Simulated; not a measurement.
# Al4Lu2Ge4, r2SCAN: a self-consistent calculation at fixed positions

Program: an electronic-structure code (development build), plane waves with its own PAW datasets. The cell is a crystal's, with a point defect. It was generated, and needn't be a real material.

## Input

Lengths are in Å, energies in eV and positions fractional. Keys for the starting density, mixing and convergence are left out.

```yaml
crystal:
  lattice:
    - [6.322807, 3.662606, 0.020577]
    - [-2.08426, 3.622175, -0.059122]
    - [4.2669, -0.051756, 6.778393]
  atoms:
    - { symbol: Al, position: [0.335875, 0.311897, 0.640645] }
    - { symbol: Al, position: [0.838964, 0.820397, 0.637482] }
    - { symbol: Al, position: [0.159214, 0.173133, 0.353003] }
    - { symbol: Al, position: [0.650467, 0.671334, 0.350389] }
    - { symbol: Lu, position: [0.999541, 0.994292, 0.991479] }
    - { symbol: Ge, position: [0.48774, 0.503385, 0.009917] }
    - { symbol: Ge, position: [0.030744, 0.64895, 0.255216] }
    - { symbol: Ge, position: [0.548742, 0.112598, 0.249161] }
    - { symbol: Ge, position: [0.474352, 0.863116, 0.733944] }
    - { symbol: Lu, position: [0.967986, 0.366397, 0.741993] }
kpoints:
  mp_grid: { grid: [3, 5, 3], shift: [0.0, 0.0, 0.5] }
magnetization:
  spin_polarized: false
scf:
  occupations: { method: fermi_dirac }
  lower_state_search: "off"
hamiltonian:
  pseudopotentials: { kind: paw }
  xc: r2scan
basis:
  ecutwfc: 500
```

## Result

- Free energy: -48856.5323 eV per cell, -4885.6532 eV per atom (its zero depends on the PAW datasets)
- Energy extrapolated to zero smearing: -48856.4459 eV per cell
- Valence electrons: 118
- k-points at the start of the run: 23
- Spin: not polarised

Electrons near each atom are the smooth valence density's integral over a sphere (radii in Å: Al 1.40, Lu 1.40, Ge 1.40). The spheres may overlap, only waves up to 11 Å⁻¹ are summed, and the values aren't ionic charges.

| Atom | Electrons |
|---|---|
| Al 1 | 2.29 |
| Al 2 | 2.33 |
| Al 3 | 2.18 |
| Al 4 | 2.20 |
| Lu 5 | 22.90 |
| Ge 6 | 12.56 |
| Ge 7 | 13.16 |
| Ge 8 | 13.17 |
| Ge 9 | 13.14 |
| Lu 10 | 23.45 |

Long-wave Fourier components of the smooth valence density, as its integral over the cell times exp(-iG·r), in electrons:

| h k l | d, Å | Re | Im |
|---|---|---|---|
| 0 0 1 | 6.737 | 27.3 | 10.3 |
| 1 0 1 | 6.438 | 8.45 | 10.7 |
| 1 0 0 | 6.408 | 20.0 | 2.84 |
| 0 1 -1 | 4.022 | 0.72 | 6.59 |
| 0 1 0 | 3.959 | 4.58 | -3.62 |
| 1 0 2 | 3.836 | 0.02 | 0.24 |
| 1 0 -1 | 3.816 | 9.04 | -10.5 |
| 2 0 1 | 3.654 | 4.60 | 10.2 |
| 1 1 0 | 3.631 | 2.02 | -5.46 |
| 1 -1 1 | 3.622 | -0.30 | -5.91 |
| 0 0 2 | 3.368 | -21.5 | -2.84 |
| 1 -1 2 | 3.227 | 68.3 | -2.58 |
| 1 1 -1 | 3.226 | -10.2 | 7.14 |
| 2 0 2 | 3.219 | -11.6 | -1.03 |

This state isn't known to be the ground state.
